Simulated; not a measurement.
# MgAlSb5, revPBE: a self-consistent calculation at fixed positions

Program: an electronic-structure code (development build), plane waves with its own PAW datasets. The cell is a known structure type with other elements put in, then strained and with its atoms displaced. It was generated, and needn't be a real material.

## Input

Lengths are in Å, energies in eV and positions fractional. Keys for the starting density, mixing and convergence are left out.

```yaml
crystal:
  lattice:
    - [0.096795, -0.005886, 4.48523]
    - [4.738182, -3.95545, 2.346982]
    - [4.451539, 3.730099, -2.14842]
  atoms:
    - { symbol: Mg, position: [0.982514, 0.033726, 0.960513] }
    - { symbol: Al, position: [0.977896, 0.512131, 0.511432] }
    - { symbol: Sb, position: [0.050146, 0.718347, 0.748887] }
    - { symbol: Sb, position: [0.973899, 0.257972, 0.241855] }
    - { symbol: Sb, position: [0.443881, 0.495431, 0.460834] }
    - { symbol: Sb, position: [0.749923, 0.787431, 0.252672] }
    - { symbol: Sb, position: [0.166837, 0.229603, 0.753571] }
kpoints:
  mp_grid: { grid: [5, 3, 3], shift: [0.5, 0.5, 0.0] }
magnetization:
  spin_polarized: false
scf:
  occupations: { method: fermi_dirac }
  lower_state_search: "off"
hamiltonian:
  pseudopotentials: { kind: paw }
  xc: revpbe
basis:
  ecutwfc: 420
```

## Result

- Free energy: -34902.5080 eV per cell, -4986.0726 eV per atom (its zero depends on the PAW datasets)
- Energy extrapolated to zero smearing: -34902.4386 eV per cell
- Valence electrons: 88
- k-points at the start of the run: 23
- Spin: not polarised

Electrons near each atom are the smooth valence density's integral over a sphere (radii in Å: Mg 1.40, Al 1.40, Sb 1.40). The spheres may overlap, only waves up to 11 Å⁻¹ are summed, and the values aren't ionic charges.

| Atom | Electrons |
|---|---|
| Mg 1 | 9.66 |
| Al 2 | 4.95 |
| Sb 3 | 13.53 |
| Sb 4 | 13.35 |
| Sb 5 | 13.58 |
| Sb 6 | 13.46 |
| Sb 7 | 13.60 |

Long-wave Fourier components of the smooth valence density, as its integral over the cell times exp(-iG·r), in electrons:

| h k l | d, Å | Re | Im |
|---|---|---|---|
| 0 1 0 | 6.034 | -4.72 | -2.60 |
| 0 0 1 | 5.748 | -5.08 | -0.73 |
| 0 1 1 | 4.588 | 20.9 | -0.88 |
| 1 1 0 | 4.098 | -0.10 | -0.97 |
| 1 0 -1 | 3.961 | -7.36 | -5.51 |
| 1 1 -1 | 3.872 | 10.4 | -6.71 |
| 1 0 0 | 3.868 | 25.0 | -2.81 |
| 0 1 -1 | 3.836 | 18.8 | -4.15 |
| 1 2 0 | 3.054 | -29.1 | -8.81 |
| 0 2 0 | 3.017 | -17.6 | -3.35 |
| 1 1 1 | 2.976 | -9.51 | -3.34 |
| 1 -1 -1 | 2.939 | -15.9 | 3.37 |
| 0 2 1 | 2.890 | 7.81 | -3.79 |
| 0 0 2 | 2.874 | -20.1 | 6.97 |

This state isn't known to be the ground state.
